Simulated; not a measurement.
# Ti4Ge4Tb4, r2SCAN +U: a self-consistent calculation at fixed positions

Program: an electronic-structure code (development build), plane waves with its own PAW datasets. The cell is a known structure type with other elements put in, at an estimated volume. It was generated, and needn't be a real material.

## Input

Lengths are in Å, energies in eV and positions fractional. Keys for the starting density, mixing and convergence are left out.

```yaml
crystal:
  lattice:
    - [4.12141788, 4.12141788, 0.0]
    - [4.12141788, -4.12141788, 0.0]
    - [0.0, 0.0, 7.8577685]
  atoms:
    - { symbol: Ti, position: [0.0, 0.75, 0.0], spin: 1.0 }
    - { symbol: Ti, position: [0.5, 0.25, 0.0], spin: 1.0 }
    - { symbol: Ti, position: [0.0, 0.25, 0.0], spin: 1.0 }
    - { symbol: Ti, position: [0.5, 0.75, 0.0], spin: 1.0 }
    - { symbol: Ge, position: [0.25, 0.0, 0.225] }
    - { symbol: Ge, position: [0.75, 0.5, 0.225] }
    - { symbol: Ge, position: [0.25, 0.5, 0.775] }
    - { symbol: Ge, position: [0.75, 0.0, 0.775] }
    - { symbol: Tb, position: [0.25, 0.0, 0.652], spin: 6.0 }
    - { symbol: Tb, position: [0.75, 0.5, 0.652], spin: 6.0 }
    - { symbol: Tb, position: [0.25, 0.5, 0.348], spin: 6.0 }
    - { symbol: Tb, position: [0.75, 0.0, 0.348], spin: 6.0 }
kpoints:
  mp_grid: { grid: [3, 3, 3], shift: [0.5, 0.5, 0.5] }
magnetization:
  spin_polarized: true
scf:
  occupations: { method: cold, width: 0.0461 }
hamiltonian:
  pseudopotentials: { kind: paw }
  xc: r2scan
  hubbard:
    projectors: all-electron-ortho-atomic
    sites: [{ species: Tb, l: f, u: 7.43, j: 0.79 }]
basis:
  ecutwfc: 500
```

## Result

- Free energy: -67065.4615 eV per cell, -5588.7885 eV per atom (its zero depends on the PAW datasets)
- Energy extrapolated to zero smearing: -67065.4615 eV per cell
- Valence electrons: 180
- k-points at the start of the run: 14 (the crystal's symmetry wasn't imposed)
- Spin: collinear
- Total spin moment of the cell: about 29.9 μB

Electrons near each atom are the smooth valence density's integral over a sphere (radii in Å: Ti 1.40, Ge 1.40, Tb 1.40). The spheres may overlap, only waves up to 11 Å⁻¹ are summed, and the values aren't ionic charges. The spin moments are the program's own, from other spheres that don't overlap.

| Atom | Electrons | Spin moment, μB |
|---|---|---|
| Ti 1 | 10.86 | 0.63 |
| Ti 2 | 10.86 | 0.63 |
| Ti 3 | 10.86 | 0.68 |
| Ti 4 | 10.85 | 0.55 |
| Ge 5 | 13.15 | -0.10 |
| Ge 6 | 13.15 | -0.10 |
| Ge 7 | 13.15 | -0.10 |
| Ge 8 | 13.15 | -0.10 |
| Tb 9 | 16.66 | 6.28 |
| Tb 10 | 16.66 | 6.28 |
| Tb 11 | 16.66 | 6.28 |
| Tb 12 | 16.66 | 6.28 |

Long-wave Fourier components of the smooth valence density, as its integral over the cell times exp(-iG·r), in electrons:

| h k l | d, Å | Re | Im |
|---|---|---|---|
| 0 0 1 | 7.858 | 12.3 | 0.00 |
| 0 0 2 | 3.929 | -25.9 | 0.00 |
| 1 1 1 | 3.650 | 0.25 | 0.00 |
| 1 1 -1 | 3.650 | -0.25 | 0.00 |
| 1 -1 1 | 3.650 | 0.25 | 0.00 |
| 1 -1 -1 | 3.650 | -0.25 | 0.00 |
| 0 2 0 | 2.914 | 54.8 | 0.00 |
| 2 0 0 | 2.914 | -54.8 | 0.00 |
| 1 1 2 | 2.844 | -52.7 | 0.00 |
| 1 1 -2 | 2.844 | 52.7 | 0.00 |
| 1 -1 2 | 2.844 | -52.7 | 0.00 |
| 1 -1 -2 | 2.844 | 52.7 | 0.00 |
| 0 2 1 | 2.732 | -45.4 | 0.00 |
| 0 2 -1 | 2.732 | -45.4 | 0.00 |

A later search on this cell and these settings reached a lower state, so the state above isn't the ground state. An open f shell has many self-consistent states, and a run often ends in a higher one.
